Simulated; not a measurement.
# Au4Yb4Mg4, r2SCAN: a self-consistent calculation at fixed positions

Program: an electronic-structure code (development build), plane waves with its own PAW datasets. The cell is strained, with displaced atoms. It was generated, and needn't be a real material.

## Input

Lengths are in Å, energies in eV and positions fractional. Keys for the starting density, mixing and convergence are left out.

```yaml
crystal:
  lattice:
    - [7.111253, 0.097879, 0.023608]
    - [0.057821, 4.384841, 0.016896]
    - [0.027643, 0.03349, 8.560658]
  atoms:
    - { symbol: Au, position: [0.233224, 0.240707, 0.357115] }
    - { symbol: Au, position: [0.249395, 0.700025, 0.847546] }
    - { symbol: Au, position: [0.748787, 0.265559, 0.140685] }
    - { symbol: Au, position: [0.743779, 0.767924, 0.659053] }
    - { symbol: Yb, position: [0.026007, 0.201482, 0.657963] }
    - { symbol: Yb, position: [0.486454, 0.739689, 0.179447] }
    - { symbol: Yb, position: [0.554018, 0.215375, 0.822405] }
    - { symbol: Yb, position: [0.926981, 0.734379, 0.319801] }
    - { symbol: Mg, position: [0.11596, 0.259941, 0.067676] }
    - { symbol: Mg, position: [0.324492, 0.744332, 0.554057] }
    - { symbol: Mg, position: [0.611439, 0.23753, 0.431006] }
    - { symbol: Mg, position: [0.835984, 0.738978, 0.933682] }
kpoints:
  mp_grid: { grid: [3, 4, 2], shift: [0.5, 0.0, 0.0] }
magnetization:
  spin_polarized: false
scf:
  occupations: { method: fermi_dirac, width: 0.0183 }
  lower_state_search: standard
hamiltonian:
  pseudopotentials: { kind: paw }
  xc: r2scan
basis:
  ecutwfc: 500
```

## Result

- Free energy: -115590.1913 eV per cell, -9632.5159 eV per atom (its zero depends on the PAW datasets)
- Energy extrapolated to zero smearing: -115590.1825 eV per cell
- Valence electrons: 212
- k-points at the start of the run: 14
- Spin: not polarised

Electrons near each atom are the smooth valence density's integral over a sphere (radii in Å: Au 1.40, Yb 1.40, Mg 1.40). The spheres may overlap, only waves up to 11 Å⁻¹ are summed, and the values aren't ionic charges.

| Atom | Electrons |
|---|---|
| Au 1 | 17.99 |
| Au 2 | 17.93 |
| Au 3 | 18.08 |
| Au 4 | 18.05 |
| Yb 5 | 22.06 |
| Yb 6 | 22.07 |
| Yb 7 | 22.08 |
| Yb 8 | 22.07 |
| Mg 9 | 9.02 |
| Mg 10 | 9.07 |
| Mg 11 | 9.05 |
| Mg 12 | 9.18 |

Long-wave Fourier components of the smooth valence density, as its integral over the cell times exp(-iG·r), in electrons:

| h k l | d, Å | Re | Im |
|---|---|---|---|
| 0 0 1 | 8.560 | -1.76 | -0.69 |
| 1 0 0 | 7.109 | 0.26 | 11.2 |
| 1 0 1 | 5.486 | -15.3 | 6.63 |
| 1 0 -1 | 5.452 | -20.2 | 6.02 |
| 0 1 0 | 4.383 | 2.63 | 0.57 |
| 0 0 2 | 4.280 | -39.4 | -1.15 |
| 0 1 1 | 3.914 | 0.67 | 10.6 |
| 0 1 -1 | 3.890 | -14.9 | -7.31 |
| 1 1 0 | 3.777 | -3.57 | 0.48 |
| 1 -1 0 | 3.687 | 4.14 | 7.33 |
| 1 0 2 | 3.677 | 24.4 | -13.6 |
| 1 0 -2 | 3.657 | -15.9 | -3.42 |
| 2 0 0 | 3.555 | 0.33 | -6.15 |
| 1 1 1 | 3.468 | 3.75 | 10.9 |

This state isn't known to be the ground state.
